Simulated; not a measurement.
# Mg2Cl2O8, revPBE: a self-consistent calculation at fixed positions

Program: an electronic-structure code (development build), plane waves with its own PAW datasets. The cell is a known structure type with other elements put in, at an estimated volume. It was generated, and needn't be a real material.

## Input

Lengths are in Å, energies in eV and positions fractional. Keys for the starting density, mixing and convergence are left out.

```yaml
crystal:
  lattice:
    - [4.939124, 0.0, 0.0]
    - [0.0, 5.977223, 0.0]
    - [-0.075338, 0.0, 5.200468]
  atoms:
    - { symbol: Mg, position: [0.5, 0.6742, 0.25] }
    - { symbol: Mg, position: [0.5, 0.3258, 0.75] }
    - { symbol: Cl, position: [0.0, 0.1819, 0.25] }
    - { symbol: Cl, position: [0.0, 0.8181, 0.75] }
    - { symbol: O, position: [0.216, 0.107, 0.937] }
    - { symbol: O, position: [0.784, 0.107, 0.563] }
    - { symbol: O, position: [0.784, 0.893, 0.063] }
    - { symbol: O, position: [0.216, 0.893, 0.437] }
    - { symbol: O, position: [0.256, 0.3766, 0.397] }
    - { symbol: O, position: [0.744, 0.3766, 0.103] }
    - { symbol: O, position: [0.744, 0.6234, 0.603] }
    - { symbol: O, position: [0.256, 0.6234, 0.897] }
kpoints:
  mp_grid: { grid: [4, 3, 4], shift: [0.0, 0.0, 0.0] }
magnetization:
  spin_polarized: false
scf:
  occupations: { method: fermi_dirac }
  lower_state_search: "off"
hamiltonian:
  pseudopotentials: { kind: paw }
  xc: revpbe
basis:
  ecutwfc: 420
```

## Result

- Free energy: -10545.6292 eV per cell, -878.8024 eV per atom (its zero depends on the PAW datasets)
- Energy extrapolated to zero smearing: -10545.4377 eV per cell
- Valence electrons: 82
- k-points at the start of the run: 20
- Spin: not polarised

Electrons near each atom are the smooth valence density's integral over a sphere (radii in Å: Mg 1.40, Cl 1.28, O 0.95). The spheres may overlap, only waves up to 11 Å⁻¹ are summed, and the values aren't ionic charges.

| Atom | Electrons |
|---|---|
| Mg 1 | 9.01 |
| Mg 2 | 9.01 |
| Cl 3 | 6.18 |
| Cl 4 | 6.18 |
| O 5 | 5.42 |
| O 6 | 5.42 |
| O 7 | 5.42 |
| O 8 | 5.42 |
| O 9 | 5.49 |
| O 10 | 5.49 |
| O 11 | 5.49 |
| O 12 | 5.49 |

Long-wave Fourier components of the smooth valence density, as its integral over the cell times exp(-iG·r), in electrons:

| h k l | d, Å | Re | Im |
|---|---|---|---|
| 0 1 0 | 5.977 | -1.92 | 0.00 |
| 1 0 0 | 4.939 | -2.86 | 0.00 |
| 0 1 1 | 3.923 | 2.55 | 0.00 |
| 0 1 -1 | 3.923 | -2.55 | 0.00 |
| 1 1 0 | 3.807 | 14.2 | 0.00 |
| 1 -1 0 | 3.807 | 14.2 | 0.00 |
| 1 1 -1 | 3.088 | 17.2 | 0.00 |
| 1 -1 -1 | 3.088 | -17.2 | 0.00 |
| 1 1 1 | 3.056 | -17.0 | 0.00 |
| 1 -1 1 | 3.056 | 17.0 | 0.00 |
| 0 2 0 | 2.989 | -7.93 | 0.00 |
| 0 0 2 | 2.600 | -2.84 | 0.00 |
| 0 2 1 | 2.591 | 0.80 | 0.00 |
| 0 2 -1 | 2.591 | -0.80 | 0.00 |

This state isn't known to be the ground state.
